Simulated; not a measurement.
# Cd2F8Cu2, PBE +U: a self-consistent calculation at fixed positions

Program: an electronic-structure code (development build), plane waves with its own PAW datasets. The cell is a crystal's, with a point defect. It was generated, and needn't be a real material.

## Input

Lengths are in Å, energies in eV and positions fractional. Keys for the starting density, mixing and convergence are left out.

```yaml
crystal:
  lattice:
    - [0.189075, 5.390797, -0.065341]
    - [5.259798, 0.189075, -0.044997]
    - [2.768016, 2.853217, -4.977882]
  atoms:
    - { symbol: Cd, position: [0.166141, 0.250801, 0.537164] }
    - { symbol: Cd, position: [0.763772, 0.776835, 0.474383] }
    - { symbol: F, position: [0.482217, 0.013115, 0.026291] }
    - { symbol: Cu, position: [0.99557, 0.475036, 0.005993] }
    - { symbol: F, position: [0.807031, 0.290969, 0.769537] }
    - { symbol: F, position: [0.273847, 0.440457, 0.777474] }
    - { symbol: Cu, position: [0.415994, 0.946069, 0.737199] }
    - { symbol: F, position: [0.947603, 0.818262, 0.743408] }
    - { symbol: F, position: [0.674493, 0.545965, 0.235922] }
    - { symbol: F, position: [0.15915, 0.670697, 0.276597] }
    - { symbol: F, position: [0.058187, 0.173384, 0.242157] }
    - { symbol: F, position: [0.569387, 0.098326, 0.245113] }
kpoints:
  mp_grid: { grid: [4, 4, 4], shift: [0.0, 0.0, 0.5] }
magnetization:
  spin_polarized: true
scf:
  occupations: { method: fermi_dirac, width: 0.0338 }
hamiltonian:
  pseudopotentials: { kind: paw }
  xc: pbe
  hubbard:
    projectors: all-electron-ortho-atomic
    sites: [{ species: Cu, l: d, u: 6.53, j: 0.81 }]
total_charge: -1
basis:
  ecutwfc: 420
```

## Result

- Free energy: -36204.9884 eV per cell, -3017.0824 eV per atom (its zero depends on the PAW datasets)
- Energy extrapolated to zero smearing: -36204.9850 eV per cell
- Valence electrons: 135
- k-points at the start of the run: 32
- Spin: collinear
- Total spin moment of the cell: about 1.5 μB

Electrons near each atom are the smooth valence density's integral over a sphere (radii in Å: Cd 1.40, F 0.96, Cu 1.40). The spheres may overlap, only waves up to 11 Å⁻¹ are summed, and the values aren't ionic charges. The spin moments are the program's own, from other spheres that don't overlap.

| Atom | Electrons | Spin moment, μB |
|---|---|---|
| Cd 1 | 19.21 | 0.01 |
| Cd 2 | 18.86 | 0.00 |
| F 3 | 6.60 | 0.31 |
| Cu 4 | 20.67 | 0.67 |
| F 5 | 6.78 | 0.11 |
| F 6 | 6.90 | 0.06 |
| Cu 7 | 18.53 | 0.00 |
| F 8 | 6.74 | 0.05 |
| F 9 | 6.74 | 0.05 |
| F 10 | 6.75 | 0.06 |
| F 11 | 6.81 | 0.07 |
| F 12 | 6.65 | 0.01 |

Long-wave Fourier components of the smooth valence density, as its integral over the cell times exp(-iG·r), in electrons:

| h k l | d, Å | Re | Im |
|---|---|---|---|
| 0 0 1 | 4.921 | -9.60 | 9.90 |
| 1 0 1 | 4.769 | 14.5 | -6.66 |
| 1 0 0 | 4.673 | 13.4 | -4.06 |
| 0 1 1 | 4.663 | -13.8 | 4.97 |
| 0 1 0 | 4.601 | 2.56 | -2.35 |
| 1 1 1 | 3.897 | 11.6 | -6.66 |
| 1 -1 0 | 3.631 | -10.9 | 6.26 |
| 1 1 2 | 3.100 | -48.3 | 6.56 |
| 1 1 0 | 3.012 | -48.6 | -11.0 |
| 1 -1 1 | 2.929 | -43.0 | -13.9 |
| 1 -1 -1 | 2.915 | -39.5 | 2.65 |
| 1 0 2 | 2.831 | 14.0 | 7.75 |
| 0 1 2 | 2.803 | -24.5 | -7.55 |
| 1 0 -1 | 2.771 | -8.99 | 4.40 |

This state isn't known to be the ground state.
